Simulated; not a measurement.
# KErSe2, PBE: a self-consistent calculation at fixed positions

Program: an electronic-structure code (development build), plane waves with its own PAW datasets. The cell is a known structure type with other elements put in, then strained and with its atoms displaced. It was generated, and needn't be a real material.

## Input

Lengths are in Å, energies in eV and positions fractional. Keys for the starting density, mixing and convergence are left out.

```yaml
crystal:
  lattice:
    - [2.038911, 3.495123, -0.105355]
    - [-2.05692, 3.505521, 0.041181]
    - [-2.318366, 1.104347, 7.655232]
  atoms:
    - { symbol: K, position: [0.00273, 0.009102, 0.998] }
    - { symbol: Er, position: [0.511772, 0.999261, 0.496859] }
    - { symbol: Se, position: [0.242207, 0.515228, 0.704677] }
    - { symbol: Se, position: [0.767251, 0.475589, 0.298959] }
kpoints:
  mp_grid: { grid: [5, 5, 3], shift: [0.0, 0.0, 0.0] }
magnetization:
  spin_polarized: false
scf:
  occupations: { method: fermi_dirac }
  lower_state_search: "off"
hamiltonian:
  pseudopotentials: { kind: paw }
  xc: pbe
basis:
  ecutwfc: 420
```

## Result

- Free energy: -24568.1652 eV per cell, -6142.0413 eV per atom (its zero depends on the PAW datasets)
- Energy extrapolated to zero smearing: -24567.8860 eV per cell
- Valence electrons: 63
- k-points at the start of the run: 38
- Spin: not polarised

Electrons near each atom are the smooth valence density's integral over a sphere (radii in Å: K 1.40, Er 1.40, Se 1.40). The spheres may overlap, only waves up to 11 Å⁻¹ are summed, and the values aren't ionic charges.

| Atom | Electrons |
|---|---|
| K 1 | 7.87 |
| Er 2 | 20.00 |
| Se 3 | 15.11 |
| Se 4 | 15.13 |

Long-wave Fourier components of the smooth valence density, as its integral over the cell times exp(-iG·r), in electrons:

| h k l | d, Å | Re | Im |
|---|---|---|---|
| 0 0 1 | 7.577 | -21.0 | -0.19 |
| 0 0 2 | 3.789 | 1.73 | 1.28 |
| 0 1 1 | 3.525 | -6.02 | -0.57 |
| 1 1 0 | 3.469 | -8.95 | 0.67 |
| 1 0 0 | 3.443 | -8.12 | 1.01 |
| 1 0 -1 | 3.432 | -1.92 | -1.22 |
| 0 1 0 | 3.330 | -2.18 | -0.91 |
| 1 1 1 | 3.328 | -1.67 | -0.83 |
| 0 1 2 | 3.077 | 39.8 | 0.60 |
| 1 1 -1 | 3.005 | 40.2 | -1.51 |
| 1 0 1 | 2.903 | 38.9 | -1.61 |
| 1 0 -2 | 2.884 | 1.27 | 1.33 |
| 1 1 2 | 2.749 | 1.65 | -0.07 |
| 0 1 -1 | 2.725 | -0.65 | 0.22 |

This state isn't known to be the ground state.
